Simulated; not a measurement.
# Ir4B2, a composed functional: a self-consistent calculation at fixed positions

Program: an electronic-structure code (development build), plane waves with its own PAW datasets. The cell is a known structure type with other elements put in, then strained and with its atoms displaced. It was generated, and needn't be a real material.

## Input

Lengths are in Å, energies in eV and positions fractional. Keys for the starting density, mixing and convergence are left out.

```yaml
crystal:
  lattice:
    - [4.716567, -0.020242, -0.015255]
    - [-0.02212, 5.115335, -0.002347]
    - [-0.01011, -0.001424, 3.073056]
  atoms:
    - { symbol: Ir, position: [0.23787, 0.300419, 0.841971] }
    - { symbol: Ir, position: [0.71058, 0.649375, 0.046602] }
    - { symbol: Ir, position: [0.746247, 0.191862, 0.47947] }
    - { symbol: Ir, position: [0.232831, 0.859174, 0.506114] }
    - { symbol: B, position: [0.048773, 0.048507, 0.072885] }
    - { symbol: B, position: [0.508233, 0.495441, 0.490809] }
kpoints:
  mp_grid: { grid: [3, 2, 4], shift: [0, 0, 0] }
magnetization:
  spin_polarized: false
scf:
  occupations: { method: cold, width: 0.0516 }
hamiltonian:
  pseudopotentials: { kind: paw }
  xc:
    exchange: hjs_pbesol
    correlation: pbesol
    exx: { coeff: 0.254, omega: 0.182 }
basis:
  ecutwfc: 420
```

## Result

The hybrid ran on the mesh above. Its free energy and density were then corrected to a 4×4×6 mesh, by adding the change that a PBEsol run showed between the two meshes.

- Free energy: -47648.3792 eV per cell, -7941.3965 eV per atom (its zero depends on the PAW datasets)
- Valence electrons: 74
- k-points at the start of the run: 14
- Spin: not polarised

Electrons near each atom are the smooth valence density's integral over a sphere (radii in Å: Ir 1.40, B 1.15). The spheres may overlap, only waves up to 11 Å⁻¹ are summed, and the values aren't ionic charges.

| Atom | Electrons |
|---|---|
| Ir 1 | 16.74 |
| Ir 2 | 16.29 |
| Ir 3 | 16.38 |
| Ir 4 | 16.40 |
| B 5 | 4.46 |
| B 6 | 4.19 |

Long-wave Fourier components of the smooth valence density, as its integral over the cell times exp(-iG·r), in electrons:

| h k l | d, Å | Re | Im |
|---|---|---|---|
| 0 1 0 | 5.115 | 1.13 | -5.00 |
| 1 0 0 | 4.716 | -1.24 | -0.83 |
| 1 -1 0 | 3.482 | 5.67 | -4.42 |
| 1 1 0 | 3.453 | 4.73 | -9.02 |
| 0 0 1 | 3.073 | -5.13 | 3.87 |
| 0 1 -1 | 2.635 | -20.2 | 4.61 |
| 0 1 1 | 2.633 | -5.27 | 1.82 |
| 1 0 -1 | 2.582 | -11.1 | 2.07 |
| 1 0 1 | 2.567 | 10.2 | 3.61 |
| 0 2 0 | 2.558 | -15.0 | -0.99 |
| 2 0 0 | 2.358 | -27.0 | -7.46 |
| 1 -1 -1 | 2.309 | 24.3 | -2.10 |
| 1 1 -1 | 2.302 | -18.1 | 1.95 |
| 1 -1 1 | 2.299 | 19.0 | 5.63 |

This state isn't known to be the ground state.
